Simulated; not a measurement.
# Si2Ir2HoCd2H4O4, PBE: a self-consistent calculation at fixed positions

Program: an electronic-structure code (development build), plane waves with its own PAW datasets. The cell is a stack of two films. It was generated, and needn't be a real material.

## Input

Lengths are in Å, energies in eV and positions fractional. Keys for the starting density, mixing and convergence are left out.

```yaml
crystal:
  lattice:
    - [3.512167, -0.048737, -0.051209]
    - [1.793305, -5.487369, -0.122659]
    - [-0.12001, 0.153382, 8.366121]
  atoms:
    - { symbol: Si, position: [0.628896, 0.989534, 0.384728] }
    - { symbol: Si, position: [0.269481, 0.710166, 0.055767] }
    - { symbol: Ir, position: [0.658183, 0.92288, 0.110333] }
    - { symbol: Ir, position: [0.235935, 0.773356, 0.33092] }
    - { symbol: Ho, position: [0.944232, 0.350584, 0.220833] }
    - { symbol: Cd, position: [0.719219, 0.412576, 0.764884] }
    - { symbol: Cd, position: [0.942545, 0.943802, 0.932453] }
    - { symbol: H, position: [0.072889, 0.698623, 0.672419] }
    - { symbol: H, position: [0.836384, 0.198689, 0.493066] }
    - { symbol: H, position: [0.796841, 0.942783, 0.576065] }
    - { symbol: O, position: [0.28653, 0.229076, 0.912969] }
    - { symbol: O, position: [0.149498, 0.54716, 0.628302] }
    - { symbol: O, position: [0.559243, 0.692792, 0.937051] }
    - { symbol: H, position: [0.163915, 0.021816, 0.666104] }
    - { symbol: O, position: [0.858313, 0.027749, 0.677748] }
kpoints:
  mp_grid: { grid: [5, 4, 2], shift: [0.5, 0.0, 0.5] }
magnetization:
  spin_polarized: false
scf:
  occupations: { method: fermi_dirac }
  lower_state_search: "off"
hamiltonian:
  pseudopotentials: { kind: paw }
  xc: pbe
basis:
  ecutwfc: 420
```

## Result

- Free energy: -55276.8108 eV per cell, -3685.1207 eV per atom (its zero depends on the PAW datasets)
- Energy extrapolated to zero smearing: -55276.4403 eV per cell
- Valence electrons: 131
- k-points at the start of the run: 20
- Spin: not polarised

Electrons near each atom are the smooth valence density's integral over a sphere (radii in Å: Si 1.40, Ir 1.40, Ho 1.40, Cd 1.40, H 0.66, O 0.95). The spheres may overlap, only waves up to 11 Å⁻¹ are summed, and the values aren't ionic charges.

| Atom | Electrons |
|---|---|
| Si 1 | 4.69 |
| Si 2 | 8.58 |
| Ir 3 | 18.33 |
| Ir 4 | 16.54 |
| Ho 5 | 19.04 |
| Cd 6 | 18.96 |
| Cd 7 | 21.19 |
| H 8 | 1.32 |
| H 9 | 0.62 |
| H 10 | 1.01 |
| O 11 | 5.57 |
| O 12 | 5.88 |
| O 13 | 6.16 |
| H 14 | 0.82 |
| O 15 | 5.96 |

Long-wave Fourier components of the smooth valence density, as its integral over the cell times exp(-iG·r), in electrons:

| h k l | d, Å | Re | Im |
|---|---|---|---|
| 0 0 1 | 8.360 | 28.6 | -3.62 |
| 0 1 0 | 5.459 | 8.05 | 6.52 |
| 0 1 -1 | 4.647 | 6.76 | 9.29 |
| 0 1 1 | 4.498 | 24.9 | -5.42 |
| 0 0 2 | 4.180 | -19.8 | 5.40 |
| 0 1 -2 | 3.377 | 34.3 | 14.7 |
| 1 1 0 | 3.362 | 16.5 | -5.28 |
| 1 0 0 | 3.323 | 19.8 | 19.3 |
| 0 1 2 | 3.263 | 19.1 | 22.1 |
| 1 1 -1 | 3.161 | 2.32 | -14.0 |
| 1 0 -1 | 3.105 | 13.2 | 18.1 |
| 1 1 1 | 3.079 | -13.7 | 14.0 |
| 1 0 1 | 3.071 | -11.5 | 10.5 |
| 0 0 3 | 2.787 | 7.81 | 12.2 |

This state isn't known to be the ground state.
